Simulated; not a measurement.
# HfS, BLYP with spin-orbit coupling: a self-consistent calculation at fixed positions

Program: an electronic-structure code (development build), plane waves with its own PAW datasets. The cell is a known structure type with other elements put in, at an estimated volume. It was generated, and needn't be a real material.

## Input

Lengths are in Å, energies in eV and positions fractional. Keys for the starting density, mixing and convergence are left out.

```yaml
crystal:
  lattice:
    - [0.0, 2.80905, 2.80905]
    - [2.80905, 0.0, 2.80905]
    - [2.80905, 2.80905, 0.0]
  atoms:
    - { symbol: Hf, position: [0.5, 0.5, 0.5] }
    - { symbol: S, position: [0.0, 0.0, 0.0] }
kpoints:
  mp_grid: { grid: [6, 6, 6], shift: [0.0, 0.0, 0.0] }
magnetization:
  noncollinear: true
  spin_orbit: true
scf:
  occupations: { method: gaussian, width: 0.081 }
hamiltonian:
  pseudopotentials: { kind: paw_fr }
  xc: blyp
basis:
  ecutwfc: 420
```

## Result

- Free energy: -16672.0382 eV per cell, -8336.0191 eV per atom (its zero depends on the PAW datasets)
- Energy extrapolated to zero smearing: -16672.0357 eV per cell
- Valence electrons: 32
- k-points at the start of the run: 16
- Spin: spinor wavefunctions, with every site's spin moment under 0.01 μB

Electrons near each atom are the smooth valence density's integral over a sphere (radii in Å: Hf 1.40, S 1.32). The spheres may overlap, only waves up to 11 Å⁻¹ are summed, and the values aren't ionic charges.

| Atom | Electrons |
|---|---|
| Hf 1 | 23.76 |
| S 2 | 5.42 |

Long-wave Fourier components of the smooth valence density, as the integral over the cell of the density times exp(-iG·r), in electrons:

| h k l | d, Å | Re | Im |
|---|---|---|---|
| 0 0 1 | 3.244 | -15.2 | 0.00 |
| 0 1 0 | 3.244 | -15.2 | 0.00 |
| 1 0 0 | 3.244 | -15.2 | 0.00 |
| 1 1 1 | 3.244 | -15.2 | 0.00 |
| 0 1 1 | 2.809 | 18.9 | 0.00 |
| 1 0 1 | 2.809 | 18.9 | 0.00 |
| 1 1 0 | 2.809 | 18.9 | 0.00 |
| 0 1 -1 | 1.986 | 12.9 | 0.00 |
| 1 0 -1 | 1.986 | 12.9 | 0.00 |
| 1 1 2 | 1.986 | 12.9 | 0.00 |
| 1 -1 0 | 1.986 | 12.9 | 0.00 |
| 1 2 1 | 1.986 | 12.9 | 0.00 |
| 2 1 1 | 1.986 | 12.9 | 0.00 |
| 0 1 2 | 1.694 | -9.48 | 0.00 |

This state isn't known to be the ground state.
